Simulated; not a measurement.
# IrCd2Na3O6, PBE +U: a self-consistent calculation at fixed positions

Program: an electronic-structure code (development build), plane waves with its own PAW datasets. The cell is strained, with displaced atoms. It was generated, and needn't be a real material.

## Input

Lengths are in Å, energies in eV and positions fractional. Keys for the starting density, mixing and convergence are left out.

```yaml
crystal:
  lattice:
    - [2.752439, 4.781966, 0.010914]
    - [2.79747, -4.808032, 0.003493]
    - [1.888722, -0.012991, -5.23175]
  atoms:
    - { symbol: Ir, position: [0.995293, 0.019572, 0.993308] }
    - { symbol: Cd, position: [0.681795, 0.336607, 0.971817] }
    - { symbol: Cd, position: [0.312273, 0.647134, 0.013353] }
    - { symbol: Na, position: [0.483235, 0.513832, 0.496166] }
    - { symbol: Na, position: [0.824065, 0.174628, 0.499588] }
    - { symbol: Na, position: [0.170915, 0.812316, 0.491077] }
    - { symbol: O, position: [0.643694, 0.914645, 0.209066] }
    - { symbol: O, position: [0.083207, 0.364595, 0.793426] }
    - { symbol: O, position: [0.354552, 0.0739, 0.786779] }
    - { symbol: O, position: [0.947349, 0.645445, 0.22222] }
    - { symbol: O, position: [0.79086, 0.785658, 0.802646] }
    - { symbol: O, position: [0.234423, 0.223866, 0.204755] }
kpoints:
  mp_grid: { grid: [4, 4, 4], shift: [0.5, 0.0, 0.5] }
magnetization:
  spin_polarized: false
scf:
  occupations: { method: fermi_dirac, width: 0.109 }
  lower_state_search: "off"
hamiltonian:
  pseudopotentials: { kind: paw }
  xc: pbe
  hubbard:
    projectors: all-electron-ortho-atomic
    sites: [{ species: Ir, l: d, u_eff: 2.31 }]
basis:
  ecutwfc: 420
```

## Result

- Free energy: -36303.4893 eV per cell, -3025.2908 eV per atom (its zero depends on the PAW datasets)
- Energy extrapolated to zero smearing: -36303.3626 eV per cell
- Valence electrons: 120
- k-points at the start of the run: 32
- Spin: not polarised

Electrons near each atom are the smooth valence density's integral over a sphere (radii in Å: Ir 1.40, Cd 1.40, Na 1.40, O 0.95). The spheres may overlap, only waves up to 11 Å⁻¹ are summed, and the values aren't ionic charges.

| Atom | Electrons |
|---|---|
| Ir 1 | 17.23 |
| Cd 2 | 18.90 |
| Cd 3 | 18.99 |
| Na 4 | 8.58 |
| Na 5 | 8.45 |
| Na 6 | 8.54 |
| O 7 | 5.77 |
| O 8 | 5.83 |
| O 9 | 5.69 |
| O 10 | 5.66 |
| O 11 | 5.73 |
| O 12 | 5.69 |

Eigenvalues of the Hubbard occupation matrices (for one spin):

- Ir 1 5d: 0.47 0.47 0.81 0.83 0.87

Long-wave Fourier components of the smooth valence density, as its integral over the cell times exp(-iG·r), in electrons:

| h k l | d, Å | Re | Im |
|---|---|---|---|
| 0 0 1 | 5.237 | 32.7 | 1.27 |
| 1 -1 0 | 4.795 | -0.30 | 3.89 |
| 0 1 0 | 4.604 | -2.06 | -1.10 |
| 1 0 0 | 4.572 | 4.39 | -1.70 |
| 0 1 1 | 4.119 | 3.97 | -2.86 |
| 1 0 1 | 4.092 | -0.39 | 0.52 |
| 1 -1 -1 | 3.539 | -3.92 | 1.31 |
| 1 -1 1 | 3.534 | 1.86 | 1.29 |
| 0 1 -1 | 3.038 | -9.08 | -2.79 |
| 1 0 -1 | 3.031 | 1.93 | 0.38 |
| 1 -2 0 | 2.737 | 14.7 | -0.66 |
| 1 1 1 | 2.735 | 12.8 | 1.51 |
| 2 -1 0 | 2.717 | 11.8 | -0.78 |
| 0 1 2 | 2.639 | -4.22 | -1.59 |

This state isn't known to be the ground state.
